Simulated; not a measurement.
# F4Cl4Sn4, r2SCAN: a self-consistent calculation at fixed positions

Program: an electronic-structure code (development build), plane waves with its own PAW datasets. The cell is a slab in vacuum. It was generated, and needn't be a real material.

## Input

Lengths are in Å, energies in eV and positions fractional. Keys for the starting density, mixing and convergence are left out.

```yaml
crystal:
  lattice:
    - [6.298453, 0.0, 0.0]
    - [-0.042797, -11.275992, 0.0]
    - [0.0, 0.0, 19.7113351]
  atoms:
    - { symbol: F, position: [0.402945, 0.636781, 0.54469399] }
    - { symbol: F, position: [0.099899, 0.140739, 0.54679321] }
    - { symbol: F, position: [0.915063, 0.023412, 0.4456379] }
    - { symbol: F, position: [0.593354, 0.525581, 0.44127621] }
    - { symbol: Cl, position: [0.38774, 0.926926, 0.47260274] }
    - { symbol: Cl, position: [0.117182, 0.417311, 0.47395661] }
    - { symbol: Cl, position: [0.887542, 0.739411, 0.51464769] }
    - { symbol: Cl, position: [0.602477, 0.233624, 0.51947619] }
    - { symbol: Sn, position: [0.213179, 0.102716, 0.43427694] }
    - { symbol: Sn, position: [0.289984, 0.601234, 0.43122396] }
    - { symbol: Sn, position: [0.708067, 0.549075, 0.56877604] }
    - { symbol: Sn, position: [0.765393, 0.052393, 0.55874185] }
kpoints:
  mp_grid: { grid: [3, 2, 1], shift: [0.0, 0.0, 0.0] }
magnetization:
  spin_polarized: false
scf:
  occupations: { method: fermi_dirac }
  lower_state_search: "off"
hamiltonian:
  pseudopotentials: { kind: paw }
  xc: r2scan
efield:
  axis: 3
  dipole_correction: true
basis:
  ecutwfc: 500
```

## Result

- Free energy: -31734.8623 eV per cell, -2644.5719 eV per atom (its zero depends on the PAW datasets)
- Energy extrapolated to zero smearing: -31734.8623 eV per cell
- Valence electrons: 112
- k-points at the start of the run: 4
- Spin: not polarised

Electrons near each atom are the smooth valence density's integral over a sphere (radii in Å: F 0.96, Cl 1.28, Sn 1.40). The spheres may overlap, only waves up to 11 Å⁻¹ are summed, and the values aren't ionic charges.

| Atom | Electrons |
|---|---|
| F 1 | 6.68 |
| F 2 | 6.67 |
| F 3 | 6.71 |
| F 4 | 6.69 |
| Cl 5 | 6.23 |
| Cl 6 | 6.20 |
| Cl 7 | 6.15 |
| Cl 8 | 6.21 |
| Sn 9 | 12.06 |
| Sn 10 | 11.99 |
| Sn 11 | 11.83 |
| Sn 12 | 11.92 |

Long-wave Fourier components of the smooth valence density, as the integral over the cell of the density times exp(-iG·r), in electrons:

| h k l | d, Å | Re | Im |
|---|---|---|---|
| 0 0 1 | 19.711 | -104 | -2.36 |
| 0 1 0 | 11.276 | 0.21 | -0.73 |
| 0 0 2 | 9.856 | 83.0 | 3.94 |
| 0 1 1 | 9.788 | -0.33 | 0.49 |
| 0 1 -1 | 9.788 | -0.90 | 1.13 |
| 0 1 2 | 7.421 | 1.12 | -0.53 |
| 0 1 -2 | 7.421 | 2.19 | -1.44 |
| 0 0 3 | 6.570 | -53.5 | -4.26 |
| 1 0 0 | 6.298 | -2.30 | -0.99 |
| 1 0 1 | 6.000 | -13.4 | 0.18 |
| 1 0 -1 | 6.000 | 17.4 | 1.52 |
| 0 1 3 | 5.677 | -2.13 | 0.82 |
| 0 1 -3 | 5.677 | -3.58 | 1.46 |
| 0 2 0 | 5.638 | 29.9 | -44.6 |

This state isn't known to be the ground state.
